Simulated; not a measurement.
# Hf10Lu2, a composed functional: a self-consistent calculation at fixed positions

Program: an electronic-structure code (development build), plane waves with its own PAW datasets. The cell is a known structure type with other elements put in, at an estimated volume. It was generated, and needn't be a real material.

## Input

Lengths are in Å, energies in eV and positions fractional. Keys for the starting density, mixing and convergence are left out.

```yaml
crystal:
  lattice:
    - [5.818815, 0.0, 0.0]
    - [-2.909408, 5.039244, 0.0]
    - [0.0, 0.0, 9.611255]
  atoms:
    - { symbol: Hf, position: [0.3333, 0.6667, 0.642] }
    - { symbol: Hf, position: [0.6666, 0.3333, 0.142] }
    - { symbol: Hf, position: [0.167, 0.833, 0.953] }
    - { symbol: Hf, position: [0.334, 0.167, 0.453] }
    - { symbol: Hf, position: [0.167, 0.334, 0.953] }
    - { symbol: Hf, position: [0.833, 0.167, 0.453] }
    - { symbol: Hf, position: [0.666, 0.833, 0.953] }
    - { symbol: Hf, position: [0.833, 0.666, 0.453] }
    - { symbol: Hf, position: [0.0, 0.0, 0.185] }
    - { symbol: Hf, position: [0.0, 0.0, 0.685] }
    - { symbol: Lu, position: [0.3333, 0.6667, 0.25] }
    - { symbol: Lu, position: [0.6666, 0.3333, 0.75] }
kpoints:
  mp_grid: { grid: [4, 4, 2], shift: [0.0, 0.0, 0.0] }
magnetization:
  spin_polarized: false
scf:
  occupations: { method: fermi_dirac }
  lower_state_search: "off"
hamiltonian:
  pseudopotentials: { kind: paw }
  xc: { exchange: r2scan, correlation: pbe }
basis:
  ecutwfc: 500
```

## Result

- Free energy: -186786.7116 eV per cell, -15565.5593 eV per atom (its zero depends on the PAW datasets)
- Energy extrapolated to zero smearing: -186786.2993 eV per cell
- Valence electrons: 310
- k-points at the start of the run: 14
- Spin: not polarised

Electrons near each atom are the smooth valence density's integral over a sphere (radii in Å: Hf 1.40, Lu 1.40). The spheres may overlap, only waves up to 11 Å⁻¹ are summed, and the values aren't ionic charges.

| Atom | Electrons |
|---|---|
| Hf 1 | 23.67 |
| Hf 2 | 23.67 |
| Hf 3 | 24.14 |
| Hf 4 | 24.14 |
| Hf 5 | 24.14 |
| Hf 6 | 24.14 |
| Hf 7 | 24.14 |
| Hf 8 | 24.14 |
| Hf 9 | 24.14 |
| Hf 10 | 24.14 |
| Lu 11 | 22.78 |
| Lu 12 | 22.78 |

Long-wave Fourier components of the smooth valence density, as its integral over the cell times exp(-iG·r), in electrons:

| h k l | d, Å | Re | Im |
|---|---|---|---|
| 0 1 0 | 5.039 | 22.7 | 0.00 |
| 1 0 0 | 5.039 | 22.7 | -0.01 |
| 1 -1 0 | 5.039 | 22.7 | -0.01 |
| 0 0 2 | 4.806 | 27.5 | -1.68 |
| 0 1 1 | 4.463 | -3.73 | 12.4 |
| 0 1 -1 | 4.463 | 3.73 | 12.4 |
| 1 0 1 | 4.463 | 3.73 | -12.4 |
| 1 0 -1 | 4.463 | -3.74 | -12.4 |
| 1 -1 1 | 4.463 | -3.73 | 12.4 |
| 1 -1 -1 | 4.463 | 3.74 | 12.4 |
| 0 1 2 | 3.478 | 12.2 | 1.30 |
| 0 1 -2 | 3.478 | 12.2 | -1.30 |
| 1 0 2 | 3.478 | 12.3 | 1.32 |
| 1 0 -2 | 3.478 | 12.3 | -1.31 |

This state isn't known to be the ground state.
